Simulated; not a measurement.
# DyO6C3H3, r2SCAN: a self-consistent calculation at fixed positions

Program: an electronic-structure code (development build), plane waves with its own PAW datasets. The cell is a slab in vacuum. It was generated, and needn't be a real material.

## Input

Lengths are in Å, energies in eV and positions fractional. Keys for the starting density, mixing and convergence are left out.

```yaml
crystal:
  lattice:
    - [4.002531, 0.0, 0.0]
    - [1.261642, -6.016073, 0.0]
    - [0.0, 0.0, 21.33819807]
  atoms:
    - { symbol: Dy, position: [0.899854, 0.13407, 0.45732146] }
    - { symbol: O, position: [0.013761, 0.733652, 0.45756057] }
    - { symbol: O, position: [0.802855, 0.31429, 0.55011515] }
    - { symbol: O, position: [0.310357, 0.791713, 0.60165334] }
    - { symbol: O, position: [0.322821, 0.390938, 0.46016075] }
    - { symbol: O, position: [0.445846, 0.0269, 0.39834666] }
    - { symbol: O, position: [0.431152, 0.000777, 0.5164722] }
    - { symbol: C, position: [0.283437, 0.591599, 0.45388212] }
    - { symbol: C, position: [0.007564, 0.362257, 0.59120825] }
    - { symbol: C, position: [0.528056, 0.866867, 0.56852546] }
    - { symbol: H, position: [0.520393, 0.663558, 0.45582586] }
    - { symbol: H, position: [0.272123, 0.32731, 0.57800883] }
    - { symbol: H, position: [0.776488, 0.835081, 0.58326032] }
kpoints:
  mp_grid: { grid: [5, 3, 1], shift: [0.5, 0.5, 0.0] }
magnetization:
  spin_polarized: false
scf:
  occupations: { method: gaussian, width: 0.0343 }
hamiltonian:
  pseudopotentials: { kind: paw }
  xc: r2scan
efield:
  axis: 3
  dipole_correction: true
  amplitude: -0.286
basis:
  ecutwfc: 500
```

## Result

- Free energy: -14822.6310 eV per cell, -1140.2024 eV per atom (its zero depends on the PAW datasets)
- Energy extrapolated to zero smearing: -14822.6280 eV per cell
- Valence electrons: 71
- k-points at the start of the run: 8
- Spin: not polarised

Electrons near each atom are the smooth valence density's integral over a sphere (radii in Å: Dy 1.40, O 0.95, C 1.06, H 0.66). The spheres may overlap, only waves up to 11 Å⁻¹ are summed, and the values aren't ionic charges.

| Atom | Electrons |
|---|---|
| Dy 1 | 17.62 |
| O 2 | 5.99 |
| O 3 | 5.86 |
| O 4 | 5.87 |
| O 5 | 6.07 |
| O 6 | 5.38 |
| O 7 | 5.82 |
| C 8 | 5.79 |
| C 9 | 4.37 |
| C 10 | 5.10 |
| H 11 | 0.84 |
| H 12 | 0.85 |
| H 13 | 0.96 |

Long-wave Fourier components of the smooth valence density, as its integral over the cell times exp(-iG·r), in electrons:

| h k l | d, Å | Re | Im |
|---|---|---|---|
| 0 0 1 | 21.338 | -65.1 | -2.44 |
| 0 0 2 | 10.669 | 49.3 | 5.47 |
| 0 0 3 | 7.113 | -28.8 | -9.26 |
| 0 1 0 | 6.016 | 13.9 | -8.71 |
| 0 1 1 | 5.790 | -16.5 | 5.15 |
| 0 1 -1 | 5.790 | -8.58 | 12.6 |
| 0 0 4 | 5.335 | 9.41 | 13.4 |
| 0 1 2 | 5.240 | 15.4 | -3.20 |
| 0 1 -2 | 5.240 | 2.38 | -15.1 |
| 0 1 3 | 4.593 | -11.3 | 3.05 |
| 0 1 -3 | 4.593 | 2.39 | 14.8 |
| 0 0 5 | 4.268 | 4.50 | -16.9 |
| 0 1 4 | 3.991 | 6.04 | -3.87 |
| 0 1 -4 | 3.991 | -4.30 | -11.5 |

This state isn't known to be the ground state.
